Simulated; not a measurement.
# Ba2H2Br2, PBE: a self-consistent calculation at fixed positions

Program: an electronic-structure code (development build), plane waves with its own PAW datasets. The cell is disordered. It was generated, and needn't be a real material.

## Input

Lengths are in Å, energies in eV and positions fractional. Keys for the starting density, mixing and convergence are left out.

```yaml
crystal:
  lattice:
    - [5.689612, -0.207995, 0.239209]
    - [0.285151, 5.390434, 0.400781]
    - [-0.412985, -0.005944, 5.441841]
  atoms:
    - { symbol: Ba, position: [0.195988, 0.165367, 0.130303] }
    - { symbol: Ba, position: [0.559786, 0.799131, 0.681358] }
    - { symbol: H, position: [0.371168, 0.64121, 0.243637] }
    - { symbol: H, position: [0.988611, 0.678081, 0.91531] }
    - { symbol: Br, position: [0.694266, 0.452654, 0.19707] }
    - { symbol: Br, position: [0.053343, 0.646889, 0.44189] }
kpoints:
  mp_grid: { grid: [3, 4, 4], shift: [0.0, 0.5, 0.0] }
magnetization:
  spin_polarized: false
scf:
  occupations: { method: gaussian, width: 0.0158 }
  lower_state_search: "off"
hamiltonian:
  pseudopotentials: { kind: paw }
  xc: pbe
basis:
  ecutwfc: 420
```

## Result

- Free energy: -17499.1326 eV per cell, -2916.5221 eV per atom (its zero depends on the PAW datasets)
- Energy extrapolated to zero smearing: -17499.1326 eV per cell
- Valence electrons: 36
- k-points at the start of the run: 24
- Spin: not polarised

Electrons near each atom are the smooth valence density's integral over a sphere (radii in Å: Ba 1.40, H 0.66, Br 1.40). The spheres may overlap, only waves up to 11 Å⁻¹ are summed, and the values aren't ionic charges.

| Atom | Electrons |
|---|---|
| Ba 1 | 7.35 |
| Ba 2 | 7.35 |
| H 3 | 0.59 |
| H 4 | 0.58 |
| Br 5 | 6.14 |
| Br 6 | 6.16 |

Long-wave Fourier components of the smooth valence density, as the integral over the cell of the density times exp(-iG·r), in electrons:

| h k l | d, Å | Re | Im |
|---|---|---|---|
| 1 0 0 | 5.694 | -0.42 | -1.33 |
| 0 0 1 | 5.441 | -0.50 | -6.36 |
| 0 1 0 | 5.399 | -4.06 | 5.17 |
| 1 0 -1 | 4.005 | 2.33 | 3.07 |
| 0 1 1 | 3.973 | -5.66 | -3.35 |
| 1 1 0 | 3.961 | -4.74 | -6.44 |
| 1 -1 0 | 3.876 | 1.41 | -2.55 |
| 1 0 1 | 3.867 | -2.87 | -5.69 |
| 0 1 -1 | 3.706 | 8.61 | -11.5 |
| 1 -1 -1 | 3.273 | 11.6 | -0.41 |
| 1 1 1 | 3.244 | -0.65 | -6.89 |
| 1 1 -1 | 3.163 | 1.80 | -0.85 |
| 1 -1 1 | 3.052 | -1.52 | -3.59 |
| 2 0 0 | 2.847 | 0.64 | -6.55 |

This state isn't known to be the ground state.
